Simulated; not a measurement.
# O6Li7Sb, a composed functional: a self-consistent calculation at fixed positions

Program: an electronic-structure code (development build), plane waves with its own PAW datasets. The cell is strained, with displaced atoms. It was generated, and needn't be a real material.

## Input

Lengths are in Å, energies in eV and positions fractional. Keys for the starting density, mixing and convergence are left out.

```yaml
crystal:
  lattice:
    - [5.149412, 0.014117, -0.014512]
    - [-2.562481, 4.575095, -0.029526]
    - [-0.02168, -3.094363, 4.872673]
  atoms:
    - { symbol: O, position: [0.399886, 0.197356, 0.250012] }
    - { symbol: O, position: [0.057967, 0.473788, 0.261002] }
    - { symbol: O, position: [0.769762, 0.83025, 0.245922] }
    - { symbol: Li, position: [0.443804, 0.610358, 0.344776] }
    - { symbol: Li, position: [0.723414, 0.173742, 0.312963] }
    - { symbol: Li, position: [0.141356, 0.910699, 0.337487] }
    - { symbol: O, position: [0.886429, 0.521264, 0.731748] }
    - { symbol: O, position: [0.233954, 0.116398, 0.765378] }
    - { symbol: O, position: [0.645549, 0.88185, 0.764644] }
    - { symbol: Li, position: [0.549095, 0.454445, 0.658138] }
    - { symbol: Li, position: [0.208769, 0.7157, 0.647936] }
    - { symbol: Li, position: [0.931099, 0.151941, 0.67637] }
    - { symbol: Li, position: [0.674259, 0.327033, 0.000549] }
    - { symbol: Sb, position: [0.017691, 0.028257, 0.015344] }
kpoints:
  mp_grid: { grid: [4, 5, 4], shift: [0.5, 0.0, 0.5] }
magnetization:
  spin_polarized: false
scf:
  occupations: { method: fermi_dirac }
  lower_state_search: "off"
hamiltonian:
  pseudopotentials: { kind: paw }
  xc:
    exchange: { pbe: { weight: 1.0, kappa: 0.811, mu: 0.1124 } }
    correlation: pbe
basis:
  ecutwfc: 420
```

## Result

- Free energy: -11164.1046 eV per cell, -797.4360 eV per atom (its zero depends on the PAW datasets)
- Energy extrapolated to zero smearing: -11164.1046 eV per cell
- Valence electrons: 72
- k-points at the start of the run: 40
- Spin: not polarised

Electrons near each atom are the smooth valence density's integral over a sphere (radii in Å: O 0.95, Li 1.40, Sb 1.40). The spheres may overlap, only waves up to 11 Å⁻¹ are summed, and the values aren't ionic charges.

| Atom | Electrons |
|---|---|
| O 1 | 5.83 |
| O 2 | 5.80 |
| O 3 | 5.73 |
| Li 4 | 4.97 |
| Li 5 | 4.88 |
| Li 6 | 4.81 |
| O 7 | 5.79 |
| O 8 | 5.80 |
| O 9 | 5.80 |
| Li 10 | 5.15 |
| Li 11 | 5.08 |
| Li 12 | 4.79 |
| Li 13 | 3.67 |
| Sb 14 | 14.26 |

Long-wave Fourier components of the smooth valence density, as the integral over the cell of the density times exp(-iG·r), in electrons:

| h k l | d, Å | Re | Im |
|---|---|---|---|
| 0 0 1 | 4.848 | 6.89 | -1.28 |
| 0 1 -1 | 4.390 | 13.5 | -5.03 |
| 1 0 0 | 4.283 | 12.0 | 2.69 |
| 1 -1 0 | 4.277 | 11.7 | -2.59 |
| 0 1 0 | 3.848 | 10.6 | -3.80 |
| 1 0 -1 | 3.848 | 10.6 | 1.12 |
| 1 -1 1 | 3.819 | 11.8 | -2.15 |
| 0 1 -2 | 2.871 | 5.74 | -3.51 |
| 1 -1 -1 | 2.818 | 7.14 | 0.05 |
| 1 0 1 | 2.810 | 5.11 | 1.57 |
| 1 1 -1 | 2.633 | -6.22 | -2.22 |
| 1 -2 1 | 2.621 | -7.75 | -0.48 |
| 2 -1 0 | 2.575 | -7.08 | -0.55 |
| 1 0 -2 | 2.457 | 3.39 | 1.16 |

This state isn't known to be the ground state.
